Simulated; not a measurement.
# Tm2Sr2Bi4, a composed functional: a self-consistent calculation at fixed positions

Program: an electronic-structure code (development build), plane waves with its own PAW datasets. The cell is disordered. It was generated, and needn't be a real material.

## Input

Lengths are in Å, energies in eV and positions fractional. Keys for the starting density, mixing and convergence are left out.

```yaml
crystal:
  lattice:
    - [5.850797, 0.703477, 0.072297]
    - [1.44914, 7.297266, 1.271522]
    - [0.067448, 0.419863, 6.837771]
  atoms:
    - { symbol: Tm, position: [0.730889, 0.919749, 0.613858] }
    - { symbol: Tm, position: [0.931358, 0.017076, 0.046759] }
    - { symbol: Sr, position: [0.591981, 0.503484, 0.571443] }
    - { symbol: Sr, position: [0.132063, 0.184003, 0.433378] }
    - { symbol: Bi, position: [0.429439, 0.438952, 0.140794] }
    - { symbol: Bi, position: [0.510695, 0.814078, 0.130603] }
    - { symbol: Bi, position: [0.341643, 0.210311, 0.862644] }
    - { symbol: Bi, position: [0.904416, 0.485396, 0.000446] }
kpoints:
  mp_grid: { grid: [3, 3, 3], shift: [0.0, 0.5, 0.0] }
magnetization:
  spin_polarized: false
scf:
  occupations: { method: cold, width: 0.135 }
  lower_state_search: "off"
hamiltonian:
  pseudopotentials: { kind: paw }
  xc: { exchange: { b88: 0.62, pbe: 0.38 }, correlation: pbe }
basis:
  ecutwfc: 420
```

## Result

- Free energy: -82665.4346 eV per cell, -10333.1793 eV per atom (its zero depends on the PAW datasets)
- Energy extrapolated to zero smearing: -82665.4960 eV per cell
- Valence electrons: 126
- k-points at the start of the run: 14
- Spin: not polarised

Electrons near each atom are the smooth valence density's integral over a sphere (radii in Å: Tm 1.40, Sr 1.40, Bi 1.40). The spheres may overlap, only waves up to 11 Å⁻¹ are summed, and the values aren't ionic charges.

| Atom | Electrons |
|---|---|
| Tm 1 | 20.84 |
| Tm 2 | 20.86 |
| Sr 3 | 8.06 |
| Sr 4 | 8.09 |
| Bi 5 | 12.96 |
| Bi 6 | 12.98 |
| Bi 7 | 13.00 |
| Bi 8 | 12.95 |

Long-wave Fourier components of the smooth valence density, as its integral over the cell times exp(-iG·r), in electrons:

| h k l | d, Å | Re | Im |
|---|---|---|---|
| 0 1 0 | 6.985 | 17.6 | -6.33 |
| 0 0 1 | 6.662 | 27.8 | -1.84 |
| 1 0 0 | 5.601 | -5.20 | 19.1 |
| 0 1 1 | 5.499 | -0.39 | 1.59 |
| 1 1 0 | 5.232 | -7.42 | 5.90 |
| 1 1 1 | 4.406 | -3.63 | -22.0 |
| 1 0 -1 | 4.385 | 20.0 | -7.99 |
| 0 1 -1 | 4.345 | -6.77 | -15.1 |
| 1 0 1 | 4.196 | 0.95 | -7.07 |
| 1 1 -1 | 3.874 | 21.1 | 14.3 |
| 1 -1 0 | 3.829 | 37.1 | 22.3 |
| 1 -1 -1 | 3.572 | -6.22 | -4.97 |
| 0 2 0 | 3.493 | 28.7 | 16.8 |
| 1 2 0 | 3.488 | 1.48 | 14.0 |

This state isn't known to be the ground state.
